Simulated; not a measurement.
# Sm2Cs2Se6Zn2, PBE: a self-consistent calculation at fixed positions

Program: an electronic-structure code (development build), plane waves with its own PAW datasets. The cell is strained, with displaced atoms. It was generated, and needn't be a real material.

## Input

Lengths are in Å, energies in eV and positions fractional. Keys for the starting density, mixing and convergence are left out.

```yaml
crystal:
  lattice:
    - [4.0646, -0.002083, -0.01263]
    - [2.036213, -7.74474, 0.01467]
    - [0.033437, 0.029578, -10.841141]
  atoms:
    - { symbol: Sm, position: [0.028313, 0.992586, 0.994413] }
    - { symbol: Sm, position: [0.963177, 0.013812, 0.50455] }
    - { symbol: Cs, position: [0.768645, 0.49445, 0.753048] }
    - { symbol: Cs, position: [0.260784, 0.48252, 0.263194] }
    - { symbol: Se, position: [0.362682, 0.250267, 0.933456] }
    - { symbol: Se, position: [0.633046, 0.759698, 0.441468] }
    - { symbol: Se, position: [0.587084, 0.780689, 0.055138] }
    - { symbol: Se, position: [0.379936, 0.246127, 0.541933] }
    - { symbol: Se, position: [0.032908, 0.889139, 0.755197] }
    - { symbol: Se, position: [0.955353, 0.109489, 0.248968] }
    - { symbol: Zn, position: [0.464049, 0.07826, 0.770645] }
    - { symbol: Zn, position: [0.594637, 0.919223, 0.261301] }
kpoints:
  mp_grid: { grid: [5, 3, 2], shift: [0.0, 0.0, 0.0] }
magnetization:
  spin_polarized: false
scf:
  occupations: { method: fermi_dirac }
  lower_state_search: "off"
hamiltonian:
  pseudopotentials: { kind: paw }
  xc: pbe
basis:
  ecutwfc: 420
```

## Result

- Free energy: -67289.2111 eV per cell, -5607.4343 eV per atom (its zero depends on the PAW datasets)
- Energy extrapolated to zero smearing: -67288.4118 eV per cell
- Valence electrons: 170
- k-points at the start of the run: 16
- Spin: not polarised

Electrons near each atom are the smooth valence density's integral over a sphere (radii in Å: Sm 1.40, Cs 1.40, Se 1.40, Zn 1.40). The spheres may overlap, only waves up to 11 Å⁻¹ are summed, and the values aren't ionic charges.

| Atom | Electrons |
|---|---|
| Sm 1 | 13.86 |
| Sm 2 | 13.78 |
| Cs 3 | 6.69 |
| Cs 4 | 6.71 |
| Se 5 | 15.21 |
| Se 6 | 15.13 |
| Se 7 | 15.19 |
| Se 8 | 15.09 |
| Se 9 | 15.17 |
| Se 10 | 15.15 |
| Zn 11 | 11.48 |
| Zn 12 | 11.44 |

Long-wave Fourier components of the smooth valence density, as the integral over the cell of the density times exp(-iG·r), in electrons:

| h k l | d, Å | Re | Im |
|---|---|---|---|
| 0 0 1 | 10.841 | 0.06 | 0.38 |
| 0 1 0 | 7.744 | 60.6 | -1.70 |
| 0 1 -1 | 6.317 | -8.21 | 2.17 |
| 0 1 1 | 6.285 | 14.0 | 1.21 |
| 0 0 2 | 5.420 | 7.68 | 10.2 |
| 0 1 -2 | 4.452 | -3.62 | -2.39 |
| 0 1 2 | 4.429 | 1.28 | 1.33 |
| 1 1 0 | 3.932 | -12.1 | 4.45 |
| 1 0 0 | 3.930 | -8.09 | 2.36 |
| 0 2 0 | 3.872 | -4.49 | 6.32 |
| 1 0 1 | 3.704 | 15.4 | -6.11 |
| 1 1 1 | 3.702 | -14.3 | -4.84 |
| 1 1 -1 | 3.691 | 16.2 | -5.99 |
| 1 0 -1 | 3.686 | -17.0 | -8.68 |

This state isn't known to be the ground state. Spin polarisation was switched off, and a magnetic state may lie much lower.
